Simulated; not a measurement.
# Pd3S8Sb2, PBEsol: a self-consistent calculation at fixed positions

Program: an electronic-structure code (development build), plane waves with its own PAW datasets. The cell is a known structure type with other elements put in, at an estimated volume. It was generated, and needn't be a real material.

## Input

Lengths are in Å, energies in eV and positions fractional. Keys for the starting density, mixing and convergence are left out.

```yaml
crystal:
  lattice:
    - [7.122651, 0.0, 0.0]
    - [-3.561326, 6.168397, 0.0]
    - [0.0, 0.0, 7.54255]
  atoms:
    - { symbol: Pd, position: [0.5, 0.0, 0.0] }
    - { symbol: Pd, position: [0.0, 0.5, 0.0] }
    - { symbol: Pd, position: [0.5, 0.5, 0.0] }
    - { symbol: S, position: [0.174, 0.826, 0.177] }
    - { symbol: S, position: [0.174, 0.348, 0.177] }
    - { symbol: S, position: [0.652, 0.826, 0.177] }
    - { symbol: S, position: [0.826, 0.174, 0.823] }
    - { symbol: S, position: [0.348, 0.174, 0.823] }
    - { symbol: S, position: [0.826, 0.652, 0.823] }
    - { symbol: Sb, position: [0.3333, 0.6667, 0.3] }
    - { symbol: Sb, position: [0.6667, 0.3333, 0.7] }
    - { symbol: S, position: [0.3333, 0.6667, 0.58] }
    - { symbol: S, position: [0.6667, 0.3333, 0.42] }
kpoints:
  mp_grid: { grid: [3, 3, 3], shift: [0.0, 0.0, 0.0] }
magnetization:
  spin_polarized: false
scf:
  occupations: { method: fermi_dirac }
  lower_state_search: "off"
hamiltonian:
  pseudopotentials: { kind: paw }
  xc: pbesol
basis:
  ecutwfc: 420
```

## Result

- Free energy: -40612.8499 eV per cell, -3124.0654 eV per atom (its zero depends on the PAW datasets)
- Energy extrapolated to zero smearing: -40612.8463 eV per cell
- Valence electrons: 132
- k-points at the start of the run: 10
- Spin: not polarised

Electrons near each atom are the smooth valence density's integral over a sphere (radii in Å: Pd 1.40, S 1.32, Sb 1.40). The spheres may overlap, only waves up to 11 Å⁻¹ are summed, and the values aren't ionic charges.

| Atom | Electrons |
|---|---|
| Pd 1 | 17.37 |
| Pd 2 | 17.37 |
| Pd 3 | 17.37 |
| S 4 | 5.51 |
| S 5 | 5.51 |
| S 6 | 5.51 |
| S 7 | 5.51 |
| S 8 | 5.51 |
| S 9 | 5.51 |
| Sb 10 | 14.07 |
| Sb 11 | 14.07 |
| S 12 | 5.44 |
| S 13 | 5.44 |

Long-wave Fourier components of the smooth valence density, as its integral over the cell times exp(-iG·r), in electrons:

| h k l | d, Å | Re | Im |
|---|---|---|---|
| 0 0 1 | 7.543 | 46.0 | 0.00 |
| 1 -1 0 | 6.168 | -30.5 | 0.00 |
| 0 1 0 | 6.168 | -30.5 | 0.00 |
| 1 0 0 | 6.168 | -30.5 | 0.00 |
| 1 -1 1 | 4.775 | 16.6 | 0.00 |
| 1 -1 -1 | 4.775 | -29.1 | 0.00 |
| 0 1 1 | 4.775 | 16.6 | 0.00 |
| 0 1 -1 | 4.775 | -29.1 | 0.00 |
| 1 0 1 | 4.775 | -29.1 | 0.00 |
| 1 0 -1 | 4.775 | 16.6 | 0.00 |
| 0 0 2 | 3.771 | 15.0 | 0.00 |
| 1 -2 0 | 3.561 | 7.16 | 0.00 |
| 2 -1 0 | 3.561 | 7.16 | 0.00 |
| 1 1 0 | 3.561 | 7.16 | 0.00 |

This state isn't known to be the ground state.
